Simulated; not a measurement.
# I2Cl4Cs2Ir, r2SCAN0: a self-consistent calculation at fixed positions

Program: an electronic-structure code (development build), plane waves with its own PAW datasets. The cell is a known structure type with other elements put in, then strained and with its atoms displaced. It was generated, and needn't be a real material.

## Input

Lengths are in Å, energies in eV and positions fractional. Keys for the starting density, mixing and convergence are left out.

```yaml
crystal:
  lattice:
    - [-4.191841, 4.148179, 4.616649]
    - [4.265509, -4.103484, 4.6429]
    - [4.193144, 4.104787, -4.576151]
  atoms:
    - { symbol: I, position: [0.324128, 0.366427, 0.019658] }
    - { symbol: I, position: [0.664445, 0.682686, 0.991285] }
    - { symbol: Cl, position: [0.22272, 0.197325, 0.424466] }
    - { symbol: Cl, position: [0.164764, 0.758124, 0.002348] }
    - { symbol: Cl, position: [0.760486, 0.833488, 0.615623] }
    - { symbol: Cl, position: [0.775268, 0.201125, 0.937634] }
    - { symbol: Cs, position: [0.742061, 0.238262, 0.499046] }
    - { symbol: Cs, position: [0.259196, 0.765053, 0.548386] }
    - { symbol: Ir, position: [0.991291, 0.995742, 0.013832] }
kpoints:
  mp_grid: { grid: [2, 2, 2], shift: [0, 0, 0] }
magnetization:
  spin_polarized: false
scf:
  occupations: { method: fermi_dirac }
hamiltonian:
  pseudopotentials: { kind: paw }
  xc: r2scan0
basis:
  ecutwfc: 500
```

## Result

The hybrid ran on the mesh above. Its free energy and density were then corrected to a 3×3×3 mesh, by adding the change that an r2SCAN run showed between the two meshes.

- Free energy: -42716.4700 eV per cell, -4746.2744 eV per atom (its zero depends on the PAW datasets)
- Valence electrons: 97
- k-points at the start of the run: 8
- Spin: not polarised

Electrons near each atom are the smooth valence density's integral over a sphere (radii in Å: I 1.40, Cl 1.28, Cs 1.40, Ir 1.40). The spheres may overlap, only waves up to 11 Å⁻¹ are summed, and the values aren't ionic charges.

| Atom | Electrons |
|---|---|
| I 1 | 14.93 |
| I 2 | 14.98 |
| Cl 3 | 6.22 |
| Cl 4 | 6.21 |
| Cl 5 | 6.26 |
| Cl 6 | 6.21 |
| Cs 7 | 6.67 |
| Cs 8 | 6.67 |
| Ir 9 | 15.63 |

Long-wave Fourier components of the smooth valence density, as its integral over the cell times exp(-iG·r), in electrons:

| h k l | d, Å | Re | Im |
|---|---|---|---|
| 0 1 0 | 6.294 | 7.07 | 2.64 |
| 1 0 -1 | 6.196 | 13.3 | 2.08 |
| 1 0 0 | 6.191 | 5.24 | 1.19 |
| 0 1 -1 | 6.131 | 3.56 | 3.51 |
| 0 0 1 | 5.907 | 32.4 | 3.07 |
| 1 -1 0 | 5.906 | 31.0 | 6.85 |
| 1 1 -1 | 4.629 | 8.04 | 4.15 |
| 1 -1 -1 | 4.229 | 33.0 | 7.79 |
| 1 -1 1 | 4.126 | 27.9 | -0.75 |
| 1 1 0 | 3.676 | 9.54 | 5.21 |
| 0 2 -1 | 3.651 | 8.49 | 4.66 |
| 2 0 -1 | 3.636 | 7.85 | 2.75 |
| 1 1 -2 | 3.612 | 4.88 | 3.99 |
| 0 1 1 | 3.510 | -8.57 | 4.87 |

This state isn't known to be the ground state.
